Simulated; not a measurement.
# Ga3Ho, PBE: a self-consistent calculation at fixed positions

Program: an electronic-structure code (development build), plane waves with its own PAW datasets. The cell is a known structure type with other elements put in, then strained and with its atoms displaced. It was generated, and needn't be a real material.

## Input

Lengths are in Å, energies in eV and positions fractional. Keys for the starting density, mixing and convergence are left out.

```yaml
crystal:
  lattice:
    - [4.607445, -0.095898, 0.004977]
    - [-0.095898, 4.260745, 0.120318]
    - [0.004977, 0.120318, 4.275317]
  atoms:
    - { symbol: Ga, position: [0.055522, 0.48861, 0.516088] }
    - { symbol: Ga, position: [0.537173, 0.004363, 0.481652] }
    - { symbol: Ga, position: [0.492359, 0.48811, 0.98272] }
    - { symbol: Ho, position: [0.970167, 0.007081, 0.967211] }
kpoints:
  mp_grid: { grid: [4, 4, 4], shift: [0.5, 0.5, 0.5] }
magnetization:
  spin_polarized: false
scf:
  occupations: { method: fermi_dirac }
  lower_state_search: "off"
hamiltonian:
  pseudopotentials: { kind: paw }
  xc: pbe
basis:
  ecutwfc: 420
```

## Result

- Free energy: -22667.6875 eV per cell, -5666.9219 eV per atom (its zero depends on the PAW datasets)
- Energy extrapolated to zero smearing: -22667.3615 eV per cell
- Valence electrons: 60
- k-points at the start of the run: 32
- Spin: not polarised

Electrons near each atom are the smooth valence density's integral over a sphere (radii in Å: Ga 1.40, Ho 1.40). The spheres may overlap, only waves up to 11 Å⁻¹ are summed, and the values aren't ionic charges.

| Atom | Electrons |
|---|---|
| Ga 1 | 11.91 |
| Ga 2 | 11.87 |
| Ga 3 | 11.86 |
| Ho 4 | 19.02 |

Long-wave Fourier components of the smooth valence density, as its integral over the cell times exp(-iG·r), in electrons:

| h k l | d, Å | Re | Im |
|---|---|---|---|
| 1 0 0 | 4.604 | 5.47 | 1.48 |
| 0 0 1 | 4.270 | 5.56 | 4.40 |
| 0 1 0 | 4.253 | 5.87 | -2.59 |
| 1 -1 0 | 3.194 | 5.38 | 8.79 |
| 1 0 1 | 3.137 | 4.55 | 6.88 |
| 1 0 -1 | 3.124 | 4.36 | -0.62 |
| 0 1 1 | 3.102 | 4.60 | -0.54 |
| 1 1 0 | 3.058 | 4.99 | 7.95 |
| 0 1 -1 | 2.932 | 3.86 | -0.19 |
| 1 -1 -1 | 2.607 | 36.3 | -6.06 |
| 1 1 1 | 2.539 | 34.9 | 1.72 |
| 1 -1 1 | 2.510 | 33.9 | 0.87 |
| 1 1 -1 | 2.437 | 34.7 | -4.91 |
| 2 0 0 | 2.302 | 30.5 | -3.69 |

This state isn't known to be the ground state.
